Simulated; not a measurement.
# O6Ba2MoCo, PBEsol: a self-consistent calculation at fixed positions

Program: an electronic-structure code (development build), plane waves with its own PAW datasets. The cell matches entry 4031513 of the Crystallography Open Database, at 1.028 times its volume per atom.

## Input

Lengths are in Å, energies in eV and positions fractional. Keys for the starting density, mixing and convergence are left out.

```yaml
crystal:
  lattice:
    - [0.0, 4.080719, 4.080719]
    - [4.080719, 0.0, 4.080719]
    - [4.080719, 4.080719, 0.0]
  atoms:
    - { symbol: O, position: [0.7386, 0.2614, 0.2614] }
    - { symbol: O, position: [0.2614, 0.7386, 0.2614] }
    - { symbol: O, position: [0.2614, 0.7386, 0.7386] }
    - { symbol: O, position: [0.7386, 0.2614, 0.7386] }
    - { symbol: O, position: [0.2614, 0.2614, 0.7386] }
    - { symbol: O, position: [0.7386, 0.7386, 0.2614] }
    - { symbol: Ba, position: [0.25, 0.25, 0.25] }
    - { symbol: Ba, position: [0.75, 0.75, 0.75] }
    - { symbol: Mo, position: [0.5, 0.5, 0.5] }
    - { symbol: Co, position: [0.0, 0.0, 0.0] }
kpoints:
  mp_grid: { grid: [4, 4, 4], shift: [0.0, 0.0, 0.0] }
magnetization:
  spin_polarized: false
scf:
  occupations: { method: fermi_dirac, width: 0.0574 }
  lower_state_search: "off"
hamiltonian:
  pseudopotentials: { kind: paw }
  xc: pbesol
basis:
  ecutwfc: 420
```

## Result

- Free energy: -25087.4331 eV per cell, -2508.7433 eV per atom (its zero depends on the PAW datasets)
- Energy extrapolated to zero smearing: -25087.4037 eV per cell
- Valence electrons: 87
- k-points at the start of the run: 8
- Spin: not polarised

Electrons near each atom are the smooth valence density's integral over a sphere (radii in Å: O 0.95, Ba 1.40, Mo 1.40, Co 1.39). The spheres may overlap, only waves up to 11 Å⁻¹ are summed, and the values aren't ionic charges.

| Atom | Electrons |
|---|---|
| O 1 | 5.64 |
| O 2 | 5.64 |
| O 3 | 5.64 |
| O 4 | 5.64 |
| O 5 | 5.64 |
| O 6 | 5.64 |
| Ba 7 | 7.37 |
| Ba 8 | 7.37 |
| Mo 9 | 13.55 |
| Co 10 | 16.49 |

Long-wave Fourier components of the smooth valence density, as its integral over the cell times exp(-iG·r), in electrons:

| h k l | d, Å | Re | Im |
|---|---|---|---|
| 0 0 1 | 4.712 | 1.94 | 0.00 |
| 0 1 0 | 4.712 | 1.94 | 0.00 |
| 1 0 0 | 4.712 | 1.94 | 0.00 |
| 1 1 1 | 4.712 | 1.94 | 0.00 |
| 0 1 1 | 4.081 | 23.5 | 0.00 |
| 1 0 1 | 4.081 | 23.5 | 0.00 |
| 1 1 0 | 4.081 | 23.5 | 0.00 |
| 0 1 -1 | 2.885 | 17.2 | 0.00 |
| 1 0 -1 | 2.885 | 17.2 | 0.00 |
| 1 1 2 | 2.885 | 17.2 | 0.00 |
| 1 2 1 | 2.885 | 17.2 | 0.00 |
| 1 -1 0 | 2.885 | 17.2 | 0.00 |
| 2 1 1 | 2.885 | 17.2 | 0.00 |
| 1 1 -1 | 2.461 | 5.78 | 0.00 |

This state isn't known to be the ground state.
